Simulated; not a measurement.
# Cd2O2, PBE: a self-consistent calculation at fixed positions

Program: an electronic-structure code (development build), plane waves with its own PAW datasets. The cell is a known structure type with other elements put in, then strained and with its atoms displaced. It was generated, and needn't be a real material.

## Input

Lengths are in Å, energies in eV and positions fractional. Keys for the starting density, mixing and convergence are left out.

```yaml
crystal:
  lattice:
    - [3.871129, -0.116414, -0.003947]
    - [-2.036382, 3.321598, -0.08378]
    - [-0.006326, -0.158693, 5.847187]
  atoms:
    - { symbol: Cd, position: [0.66296, 0.339119, 0.001348] }
    - { symbol: Cd, position: [0.33198, 0.683654, 0.507118] }
    - { symbol: O, position: [0.669459, 0.320555, 0.339082] }
    - { symbol: O, position: [0.314954, 0.664897, 0.84001] }
kpoints:
  mp_grid: { grid: [6, 6, 3], shift: [0.0, 0.0, 0.5] }
magnetization:
  spin_polarized: false
scf:
  occupations: { method: fermi_dirac }
  lower_state_search: "off"
hamiltonian:
  pseudopotentials: { kind: paw }
  xc: pbe
basis:
  ecutwfc: 420
```

## Result

- Free energy: -17641.9944 eV per cell, -4410.4986 eV per atom (its zero depends on the PAW datasets)
- Energy extrapolated to zero smearing: -17641.9931 eV per cell
- Valence electrons: 52
- k-points at the start of the run: 56
- Spin: not polarised

Electrons near each atom are the smooth valence density's integral over a sphere (radii in Å: Cd 1.40, O 0.95). The spheres may overlap, only waves up to 11 Å⁻¹ are summed, and the values aren't ionic charges.

| Atom | Electrons |
|---|---|
| Cd 1 | 18.76 |
| Cd 2 | 18.80 |
| O 3 | 5.57 |
| O 4 | 5.58 |

Long-wave Fourier components of the smooth valence density, as its integral over the cell times exp(-iG·r), in electrons:

| h k l | d, Å | Re | Im |
|---|---|---|---|
| 0 0 1 | 5.841 | 0.04 | 0.61 |
| 1 -1 0 | 3.417 | -20.9 | -1.35 |
| 0 1 0 | 3.255 | -17.7 | 0.74 |
| 1 0 0 | 3.238 | -18.5 | -0.43 |
| 1 -1 1 | 2.981 | -4.80 | -19.1 |
| 0 0 2 | 2.921 | 22.6 | 6.66 |
| 1 -1 -1 | 2.919 | 8.58 | -18.3 |
| 0 1 -1 | 2.910 | 5.36 | -18.6 |
| 1 0 -1 | 2.869 | -7.40 | 18.2 |
| 1 0 1 | 2.796 | 6.91 | 18.1 |
| 0 1 1 | 2.781 | -8.79 | -18.9 |
| 1 -1 2 | 2.247 | -8.75 | -3.96 |
| 0 1 -2 | 2.234 | -9.36 | 3.20 |
| 1 0 -2 | 2.202 | -8.77 | 2.02 |

This state isn't known to be the ground state.
